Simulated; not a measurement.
# SnAu2Be, r2SCAN: a self-consistent calculation at fixed positions

Program: an electronic-structure code (development build), plane waves with its own PAW datasets. The cell is a known structure type with other elements put in, then strained and with its atoms displaced. It was generated, and needn't be a real material.

## Input

Lengths are in Å, energies in eV and positions fractional. Keys for the starting density, mixing and convergence are left out.

```yaml
crystal:
  lattice:
    - [-0.147138, 3.155517, 3.233068]
    - [3.018726, 0.035026, 3.050904]
    - [3.151558, 3.106186, -0.097806]
  atoms:
    - { symbol: Sn, position: [0.925517, 0.968271, 0.028881] }
    - { symbol: Au, position: [0.316686, 0.209547, 0.234964] }
    - { symbol: Au, position: [0.692649, 0.839476, 0.711407] }
    - { symbol: Be, position: [0.457017, 0.508529, 0.580057] }
kpoints:
  mp_grid: { grid: [5, 5, 5], shift: [0.0, 0.0, 0.5] }
magnetization:
  spin_polarized: false
scf:
  occupations: { method: gaussian, width: 0.0141 }
  lower_state_search: "off"
hamiltonian:
  pseudopotentials: { kind: paw }
  xc: r2scan
basis:
  ecutwfc: 500
```

## Result

- Free energy: -32456.2598 eV per cell, -8114.0650 eV per atom (its zero depends on the PAW datasets)
- Energy extrapolated to zero smearing: -32456.2597 eV per cell
- Valence electrons: 54
- k-points at the start of the run: 63
- Spin: not polarised

Electrons near each atom are the smooth valence density's integral over a sphere (radii in Å: Sn 1.40, Au 1.40, Be 1.31). The spheres may overlap, only waves up to 11 Å⁻¹ are summed, and the values aren't ionic charges.

| Atom | Electrons |
|---|---|
| Sn 1 | 12.77 |
| Au 2 | 18.28 |
| Au 3 | 18.25 |
| Be 4 | 1.82 |

Long-wave Fourier components of the smooth valence density, as its integral over the cell times exp(-iG·r), in electrons:

| h k l | d, Å | Re | Im |
|---|---|---|---|
| 1 0 0 | 3.784 | -2.72 | 4.44 |
| 0 0 1 | 3.706 | 6.69 | -1.63 |
| 1 1 1 | 3.560 | 8.97 | 4.54 |
| 0 1 0 | 3.507 | 18.7 | 0.24 |
| 1 1 0 | 3.181 | -16.9 | 9.98 |
| 0 1 1 | 3.150 | -14.1 | -0.52 |
| 1 0 1 | 3.112 | -12.9 | -0.79 |
| 1 0 -1 | 2.343 | 21.8 | 0.56 |
| 2 1 1 | 2.255 | 18.9 | 4.16 |
| 1 -1 0 | 2.217 | 17.2 | 3.00 |
| 1 1 2 | 2.211 | 21.8 | 4.17 |
| 0 1 -1 | 2.196 | 19.1 | -2.36 |
| 1 2 1 | 2.146 | 18.9 | 1.09 |
| 2 1 0 | 1.976 | 6.99 | 3.60 |

This state isn't known to be the ground state.
